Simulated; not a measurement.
# Sn2Cs2Cl6, a composed functional: a self-consistent calculation at fixed positions

Program: an electronic-structure code (development build), plane waves with its own PAW datasets. The cell is strained, with displaced atoms. It was generated, and needn't be a real material.

## Input

Lengths are in Å, energies in eV and positions fractional. Keys for the starting density, mixing and convergence are left out.

```yaml
crystal:
  lattice:
    - [11.07975, -0.000193, 0.000683]
    - [-9.7e-05, 5.539062, -0.001469]
    - [0.000341, -0.001469, 5.539004]
  atoms:
    - { symbol: Sn, position: [0.244704, 0.492705, 0.512197] }
    - { symbol: Sn, position: [0.738477, 0.500269, 0.50513] }
    - { symbol: Cs, position: [0.008948, 0.025474, 0.015285] }
    - { symbol: Cs, position: [0.504303, 0.990787, 0.990944] }
    - { symbol: Cl, position: [0.250587, 0.510569, 0.988231] }
    - { symbol: Cl, position: [0.752247, 0.484474, 0.008147] }
    - { symbol: Cl, position: [0.005124, 0.490967, 0.504772] }
    - { symbol: Cl, position: [0.493355, 0.499197, 0.492517] }
    - { symbol: Cl, position: [0.253627, 0.001091, 0.489986] }
    - { symbol: Cl, position: [0.752852, 0.024721, 0.516937] }
kpoints:
  mp_grid: { grid: [2, 3, 3], shift: [0.5, 0.5, 0.5] }
magnetization:
  spin_polarized: false
scf:
  occupations: { method: fermi_dirac }
  lower_state_search: "off"
hamiltonian:
  pseudopotentials: { kind: paw }
  xc: { exchange: { pbe: 0.44, rpw86: 0.56 }, correlation: pbe }
basis:
  ecutwfc: 420
```

## Result

- Free energy: -30050.2840 eV per cell, -3005.0284 eV per atom (its zero depends on the PAW datasets)
- Energy extrapolated to zero smearing: -30050.2837 eV per cell
- Valence electrons: 88
- k-points at the start of the run: 9
- Spin: not polarised

Electrons near each atom are the smooth valence density's integral over a sphere (radii in Å: Sn 1.40, Cs 1.40, Cl 1.28). The spheres may overlap, only waves up to 11 Å⁻¹ are summed, and the values aren't ionic charges.

| Atom | Electrons |
|---|---|
| Sn 1 | 12.04 |
| Sn 2 | 12.00 |
| Cs 3 | 6.66 |
| Cs 4 | 6.66 |
| Cl 5 | 6.22 |
| Cl 6 | 6.21 |
| Cl 7 | 6.20 |
| Cl 8 | 6.21 |
| Cl 9 | 6.21 |
| Cl 10 | 6.21 |

Long-wave Fourier components of the smooth valence density, as the integral over the cell of the density times exp(-iG·r), in electrons:

| h k l | d, Å | Re | Im |
|---|---|---|---|
| 1 0 0 | 11.080 | -0.47 | -0.77 |
| 2 0 0 | 5.540 | -22.0 | -2.62 |
| 0 1 0 | 5.539 | -22.2 | -2.60 |
| 0 0 1 | 5.539 | -22.0 | 1.27 |
| 1 0 1 | 4.955 | 0.65 | -0.14 |
| 1 -1 0 | 4.955 | -0.86 | 1.78 |
| 1 1 0 | 4.954 | 1.40 | -1.37 |
| 1 0 -1 | 4.954 | 0.30 | 0.71 |
| 0 1 -1 | 3.918 | 19.0 | 1.91 |
| 2 0 1 | 3.917 | 18.9 | -0.63 |
| 2 -1 0 | 3.917 | 18.9 | 0.85 |
| 2 1 0 | 3.917 | 18.7 | 2.00 |
| 2 0 -1 | 3.917 | 18.7 | 2.60 |
| 0 1 1 | 3.916 | 18.9 | -0.19 |

This state isn't known to be the ground state.
